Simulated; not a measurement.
# TaLi2, a composed functional: a self-consistent calculation at fixed positions

Program: an electronic-structure code (development build), plane waves with its own PAW datasets. The cell is disordered. It was generated, and needn't be a real material.

## Input

Lengths are in Å, energies in eV and positions fractional. Keys for the starting density, mixing and convergence are left out.

```yaml
crystal:
  lattice:
    - [3.923171, 0.428084, -0.04733]
    - [-0.687265, 3.493452, -0.05698]
    - [-0.079548, 0.06881, 2.666379]
  atoms:
    - { symbol: Ta, position: [0.443694, 0.395876, 0.611619] }
    - { symbol: Li, position: [0.143356, 0.802729, 0.078029] }
    - { symbol: Li, position: [0.662163, 0.928206, 0.133754] }
kpoints:
  mp_grid: { grid: [5, 5, 7], shift: [0.5, 0.5, 0.0] }
magnetization:
  spin_polarized: false
scf:
  occupations: { method: fermi_dirac }
  lower_state_search: "off"
hamiltonian:
  pseudopotentials: { kind: paw }
  xc: { exchange: rpw86, correlation: pbe }
basis:
  ecutwfc: 420
```

## Result

- Free energy: -10412.6134 eV per cell, -3470.8711 eV per atom (its zero depends on the PAW datasets)
- Energy extrapolated to zero smearing: -10412.5778 eV per cell
- Valence electrons: 19
- k-points at the start of the run: 88
- Spin: not polarised

Electrons near each atom are the smooth valence density's integral over a sphere (radii in Å: Ta 1.40, Li 1.40). The spheres may overlap, only waves up to 11 Å⁻¹ are summed, and the values aren't ionic charges.

| Atom | Electrons |
|---|---|
| Ta 1 | 11.45 |
| Li 2 | 3.64 |
| Li 3 | 3.90 |

Long-wave Fourier components of the smooth valence density, as its integral over the cell times exp(-iG·r), in electrons:

| h k l | d, Å | Re | Im |
|---|---|---|---|
| 1 0 0 | 3.930 | -7.87 | -2.83 |
| 0 1 0 | 3.548 | -3.62 | -1.82 |
| 1 -1 0 | 2.752 | 4.39 | -1.44 |
| 0 0 1 | 2.666 | -1.48 | 1.41 |
| 1 1 0 | 2.529 | 2.97 | 5.87 |
| 1 0 -1 | 2.246 | 1.99 | 3.31 |
| 1 0 1 | 2.169 | 4.46 | -1.42 |
| 0 1 1 | 2.144 | 6.32 | 0.30 |
| 0 1 -1 | 2.119 | 0.96 | 6.59 |
| 2 0 0 | 1.965 | 1.72 | -0.37 |
| 1 -1 -1 | 1.950 | -4.27 | -1.85 |
| 1 -1 1 | 1.882 | -1.90 | 2.90 |
| 1 1 -1 | 1.849 | 0.02 | -2.22 |
| 1 1 1 | 1.821 | -1.53 | 0.29 |

This state isn't known to be the ground state.
